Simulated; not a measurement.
# Ni2Se2, a composed functional: a self-consistent calculation at fixed positions

Program: an electronic-structure code (development build), plane waves with its own PAW datasets. The cell matches entry 1011367 of the Crystallography Open Database, at 0.993 times its volume per atom.

## Input

Lengths are in Å, energies in eV and positions fractional. Keys for the starting density, mixing and convergence are left out.

```yaml
crystal:
  lattice:
    - [3.65127453, 0.0, 0.0]
    - [-1.82563727, 3.16209353, 0.0]
    - [0.0, 0.0, 5.31729324]
  atoms:
    - { symbol: Ni, position: [0.0, 0.0, 0.0] }
    - { symbol: Ni, position: [0.0, 0.0, 0.5] }
    - { symbol: Se, position: [0.3333, 0.6667, 0.25] }
    - { symbol: Se, position: [0.6666, 0.3333, 0.75] }
kpoints:
  mp_grid: { grid: [6, 6, 4], shift: [0.0, 0.0, 0.5] }
magnetization:
  spin_polarized: false
scf:
  occupations: { method: gaussian, width: 0.0433 }
  lower_state_search: "off"
hamiltonian:
  pseudopotentials: { kind: paw }
  xc:
    exchange: { pbe: { weight: 1.0, kappa: 0.707, mu: 0.2454 } }
    correlation: pbesol
basis:
  ecutwfc: 420
```

## Result

- Free energy: -22680.9321 eV per cell, -5670.2330 eV per atom (its zero depends on the PAW datasets)
- Energy extrapolated to zero smearing: -22680.9279 eV per cell
- Valence electrons: 68
- k-points at the start of the run: 26
- Spin: not polarised

Electrons near each atom are the smooth valence density's integral over a sphere (radii in Å: Ni 1.38, Se 1.40). The spheres may overlap, only waves up to 11 Å⁻¹ are summed, and the values aren't ionic charges.

| Atom | Electrons |
|---|---|
| Ni 1 | 17.75 |
| Ni 2 | 17.75 |
| Se 3 | 15.14 |
| Se 4 | 15.14 |

Long-wave Fourier components of the smooth valence density, as its integral over the cell times exp(-iG·r), in electrons:

| h k l | d, Å | Re | Im |
|---|---|---|---|
| 1 0 0 | 3.162 | 16.7 | 0.00 |
| 1 -1 0 | 3.162 | 16.7 | 0.00 |
| 0 1 0 | 3.162 | 16.7 | 0.00 |
| 1 0 1 | 2.718 | -17.6 | -0.01 |
| 1 0 -1 | 2.718 | 17.6 | 0.01 |
| 1 -1 1 | 2.718 | 17.6 | 0.01 |
| 1 -1 -1 | 2.718 | -17.6 | -0.01 |
| 0 1 1 | 2.718 | 17.6 | 0.00 |
| 0 1 -1 | 2.718 | -17.6 | 0.00 |
| 0 0 2 | 2.659 | 5.64 | 0.00 |
| 1 0 2 | 2.035 | 29.2 | 0.00 |
| 1 0 -2 | 2.035 | 29.2 | 0.00 |
| 1 -1 2 | 2.035 | 29.2 | 0.00 |
| 1 -1 -2 | 2.035 | 29.2 | 0.00 |

This state isn't known to be the ground state.
